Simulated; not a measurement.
# LiRhF6, a composed functional: a self-consistent calculation at fixed positions

Program: an electronic-structure code (development build), plane waves with its own PAW datasets. The cell is a known structure type with other elements put in, at an estimated volume. It was generated, and needn't be a real material.

## Input

Lengths are in Å, energies in eV and positions fractional. Keys for the starting density, mixing and convergence are left out.

```yaml
crystal:
  lattice:
    - [2.508442, 4.344749, 0.0]
    - [-2.508442, 4.344749, 0.0]
    - [-2.508442, 1.448246, 4.501982]
  atoms:
    - { symbol: Li, position: [0.5, 0.0, 0.5] }
    - { symbol: Rh, position: [0.0, 0.0, 0.0] }
    - { symbol: F, position: [0.238, 0.1248, 0.7609] }
    - { symbol: F, position: [0.6372, 0.4771, 0.7609] }
    - { symbol: F, position: [0.8857, 0.8763, 0.7609] }
    - { symbol: F, position: [0.762, 0.8752, 0.2391] }
    - { symbol: F, position: [0.3628, 0.5229, 0.2391] }
    - { symbol: F, position: [0.1143, 0.1237, 0.2391] }
kpoints:
  mp_grid: { grid: [3, 3, 2], shift: [0, 0, 0] }
magnetization:
  spin_polarized: false
scf:
  occupations: { method: fermi_dirac, width: 0.0128 }
hamiltonian:
  pseudopotentials: { kind: paw }
  xc:
    exchange: pbe
    correlation: pbe
    exx: [{ coeff: 0.182, omega: 0.595 }, { coeff: 0.069 }]
basis:
  ecutwfc: 420
```

## Result

The hybrid ran on the mesh above. Its free energy and density were then corrected to a 4×5×4 mesh, by adding the change that a PBE run showed between the two meshes.

- Free energy: -11454.7731 eV per cell, -1431.8466 eV per atom (its zero depends on the PAW datasets)
- Valence electrons: 62
- k-points at the start of the run: 10
- Spin: not polarised

Electrons near each atom are the smooth valence density's integral over a sphere (radii in Å: Li 1.40, Rh 1.40, F 0.96). The spheres may overlap, only waves up to 11 Å⁻¹ are summed, and the values aren't ionic charges.

| Atom | Electrons |
|---|---|
| Li 1 | 3.36 |
| Rh 2 | 17.48 |
| F 3 | 6.71 |
| F 4 | 6.71 |
| F 5 | 6.71 |
| F 6 | 6.71 |
| F 7 | 6.71 |
| F 8 | 6.71 |

Long-wave Fourier components of the smooth valence density, as its integral over the cell times exp(-iG·r), in electrons:

| h k l | d, Å | Re | Im |
|---|---|---|---|
| 0 0 1 | 4.502 | 13.5 | 0.00 |
| 0 1 1 | 4.136 | 12.6 | 0.00 |
| 1 1 0 | 4.136 | 12.6 | 0.00 |
| 1 0 0 | 4.136 | 12.6 | 0.00 |
| 1 1 1 | 3.654 | 18.8 | 0.00 |
| 0 1 0 | 3.654 | 18.8 | 0.00 |
| 1 0 -1 | 3.654 | 18.8 | 0.00 |
| 0 1 2 | 2.666 | 6.94 | 0.00 |
| 1 0 1 | 2.666 | 6.96 | 0.00 |
| 1 1 -1 | 2.666 | 6.95 | 0.00 |
| 1 2 1 | 2.508 | -3.17 | 0.00 |
| 1 -1 -1 | 2.508 | -3.16 | 0.00 |
| 2 1 0 | 2.508 | -3.16 | 0.00 |
| 1 1 2 | 2.294 | 5.35 | 0.00 |

This state isn't known to be the ground state.
